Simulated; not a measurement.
# ScBi, r2SCAN: a self-consistent calculation at fixed positions

Program: an electronic-structure code (development build), plane waves with its own PAW datasets. The cell is a known structure type with other elements put in, then strained and with its atoms displaced. It was generated, and needn't be a real material.

## Input

Lengths are in Å, energies in eV and positions fractional. Keys for the starting density, mixing and convergence are left out.

```yaml
crystal:
  lattice:
    - [0.001536, 2.921211, 2.926081]
    - [2.92963, -0.003183, 2.9308]
    - [2.927097, 2.923397, -0.00065]
  atoms:
    - { symbol: Sc, position: [0.995502, 0.999016, 0.9682] }
    - { symbol: Bi, position: [0.498503, 0.536899, 0.462442] }
kpoints:
  mp_grid: { grid: [5, 5, 5], shift: [0.0, 0.0, 0.5] }
magnetization:
  spin_polarized: false
scf:
  occupations: { method: gaussian, width: 0.0187 }
  lower_state_search: "off"
hamiltonian:
  pseudopotentials: { kind: paw }
  xc: r2scan
basis:
  ecutwfc: 500
```

## Result

- Free energy: -14553.1919 eV per cell, -7276.5959 eV per atom (its zero depends on the PAW datasets)
- Energy extrapolated to zero smearing: -14553.1917 eV per cell
- Valence electrons: 26
- k-points at the start of the run: 63
- Spin: not polarised

Electrons near each atom are the smooth valence density's integral over a sphere (radii in Å: Sc 1.40, Bi 1.40). The spheres may overlap, only waves up to 11 Å⁻¹ are summed, and the values aren't ionic charges.

| Atom | Electrons |
|---|---|
| Sc 1 | 9.52 |
| Bi 2 | 13.20 |

Long-wave Fourier components of the smooth valence density, as the integral over the cell of the density times exp(-iG·r), in electrons:

| h k l | d, Å | Re | Im |
|---|---|---|---|
| 0 1 0 | 3.384 | -1.86 | 2.13 |
| 0 0 1 | 3.380 | -1.98 | -0.73 |
| 1 1 1 | 3.379 | -2.29 | 1.49 |
| 1 0 0 | 3.376 | -2.09 | 0.11 |
| 1 1 0 | 2.929 | 13.7 | -1.49 |
| 0 1 1 | 2.928 | 13.7 | 1.29 |
| 1 0 1 | 2.924 | 13.4 | 3.26 |
| 1 2 1 | 2.072 | 8.64 | 0.03 |
| 0 1 -1 | 2.071 | 8.30 | -2.89 |
| 1 -1 0 | 2.069 | 8.71 | 1.19 |
| 1 0 -1 | 2.069 | 8.67 | -1.76 |
| 1 1 2 | 2.068 | 8.31 | 2.93 |
| 2 1 1 | 2.067 | 8.68 | 1.21 |
| 1 2 0 | 1.767 | 0.45 | 1.58 |

This state isn't known to be the ground state.
